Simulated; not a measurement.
# HfGeF6, a composed functional: a self-consistent calculation at fixed positions

Program: an electronic-structure code (development build), plane waves with its own PAW datasets. The cell is a known structure type with other elements put in, then strained and with its atoms displaced. It was generated, and needn't be a real material.

## Input

Lengths are in Å, energies in eV and positions fractional. Keys for the starting density, mixing and convergence are left out.

```yaml
crystal:
  lattice:
    - [3.524282, 2.034629, 2.455306]
    - [-3.524752, 2.034665, 2.455952]
    - [-0.000205, -4.069932, 2.456157]
  atoms:
    - { symbol: Hf, position: [0.519357, 0.507757, 0.503072] }
    - { symbol: Ge, position: [0.008624, 0.995986, 0.987739] }
    - { symbol: F, position: [0.193884, 0.277585, 0.910425] }
    - { symbol: F, position: [0.918365, 0.212277, 0.297519] }
    - { symbol: F, position: [0.275726, 0.916358, 0.200129] }
    - { symbol: F, position: [0.800107, 0.727857, 0.072473] }
    - { symbol: F, position: [0.092028, 0.813108, 0.723619] }
    - { symbol: F, position: [0.713121, 0.085712, 0.798755] }
kpoints:
  mp_grid: { grid: [4, 4, 4], shift: [0.0, 0.0, 0.0] }
magnetization:
  spin_polarized: false
scf:
  occupations: { method: fermi_dirac, width: 0.131 }
  lower_state_search: "off"
hamiltonian:
  pseudopotentials: { kind: paw }
  xc: { exchange: r2scan, correlation: pbesol }
basis:
  ecutwfc: 500
```

## Result

- Free energy: -24918.4995 eV per cell, -3114.8124 eV per atom (its zero depends on the PAW datasets)
- Energy extrapolated to zero smearing: -24918.3106 eV per cell
- Valence electrons: 82
- k-points at the start of the run: 36
- Spin: not polarised

Electrons near each atom are the smooth valence density's integral over a sphere (radii in Å: Hf 1.40, Ge 1.40, F 0.96). The spheres may overlap, only waves up to 11 Å⁻¹ are summed, and the values aren't ionic charges.

| Atom | Electrons |
|---|---|
| Hf 1 | 23.46 |
| Ge 2 | 18.65 |
| F 3 | 6.93 |
| F 4 | 6.80 |
| F 5 | 6.91 |
| F 6 | 6.91 |
| F 7 | 6.99 |
| F 8 | 6.86 |

Long-wave Fourier components of the smooth valence density, as its integral over the cell times exp(-iG·r), in electrons:

| h k l | d, Å | Re | Im |
|---|---|---|---|
| 0 0 1 | 4.701 | 2.26 | 2.06 |
| 0 1 0 | 4.701 | 3.19 | 0.91 |
| 1 0 0 | 4.700 | 2.91 | 1.63 |
| 1 -1 0 | 3.525 | 28.9 | -2.26 |
| 0 1 -1 | 3.525 | 29.3 | -0.67 |
| 1 0 -1 | 3.525 | 28.9 | -3.15 |
| 0 1 1 | 3.154 | 28.5 | 1.57 |
| 1 0 1 | 3.154 | 28.0 | -2.47 |
| 1 1 0 | 3.154 | 28.4 | -4.19 |
| 1 -1 -1 | 2.820 | -1.10 | -1.64 |
| 1 -1 1 | 2.820 | -0.85 | 1.41 |
| 1 1 -1 | 2.820 | -1.98 | 2.12 |
| 1 1 1 | 2.456 | -29.2 | 3.95 |
| 0 0 2 | 2.350 | 11.6 | 2.30 |

This state isn't known to be the ground state.
